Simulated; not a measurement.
# RuLi, PBE: a self-consistent calculation at fixed positions

Program: an electronic-structure code (development build), plane waves with its own PAW datasets. The cell is a known structure type with other elements put in, at an estimated volume. It was generated, and needn't be a real material.

## Input

Lengths are in Å, energies in eV and positions fractional. Keys for the starting density, mixing and convergence are left out.

```yaml
crystal:
  lattice:
    - [3.008373, 0.0, 0.0]
    - [0.0, 3.008373, 0.0]
    - [0.0, 0.0, 3.008373]
  atoms:
    - { symbol: Ru, position: [0.5, 0.5, 0.5] }
    - { symbol: Li, position: [0.0, 0.0, 0.0] }
kpoints:
  mp_grid: { grid: [6, 6, 6], shift: [0.5, 0.5, 0.5] }
magnetization:
  spin_polarized: false
scf:
  occupations: { method: gaussian, width: 0.0139 }
  lower_state_search: "off"
hamiltonian:
  pseudopotentials: { kind: paw }
  xc: pbe
basis:
  ecutwfc: 420
```

## Result

- Free energy: -6082.1629 eV per cell, -3041.0814 eV per atom (its zero depends on the PAW datasets)
- Energy extrapolated to zero smearing: -6082.1622 eV per cell
- Valence electrons: 19
- k-points at the start of the run: 10
- Spin: not polarised

Electrons near each atom are the smooth valence density's integral over a sphere (radii in Å: Ru 1.40, Li 1.40). The spheres may overlap, only waves up to 11 Å⁻¹ are summed, and the values aren't ionic charges.

| Atom | Electrons |
|---|---|
| Ru 1 | 14.88 |
| Li 2 | 3.36 |

Long-wave Fourier components of the smooth valence density, as its integral over the cell times exp(-iG·r), in electrons:

| h k l | d, Å | Re | Im |
|---|---|---|---|
| 0 0 1 | 3.008 | -7.74 | 0.00 |
| 0 1 0 | 3.008 | -7.74 | 0.00 |
| 1 0 0 | 3.008 | -7.74 | 0.00 |
| 0 1 1 | 2.127 | 7.91 | 0.00 |
| 0 1 -1 | 2.127 | 7.91 | 0.00 |
| 1 0 1 | 2.127 | 7.91 | 0.00 |
| 1 0 -1 | 2.127 | 7.91 | 0.00 |
| 1 1 0 | 2.127 | 7.91 | 0.00 |
| 1 -1 0 | 2.127 | 7.91 | 0.00 |
| 1 1 1 | 1.737 | -3.09 | 0.00 |
| 1 1 -1 | 1.737 | -3.09 | 0.00 |
| 1 -1 1 | 1.737 | -3.09 | 0.00 |
| 1 -1 -1 | 1.737 | -3.09 | 0.00 |
| 0 0 2 | 1.504 | 4.39 | 0.00 |

This state isn't known to be the ground state.
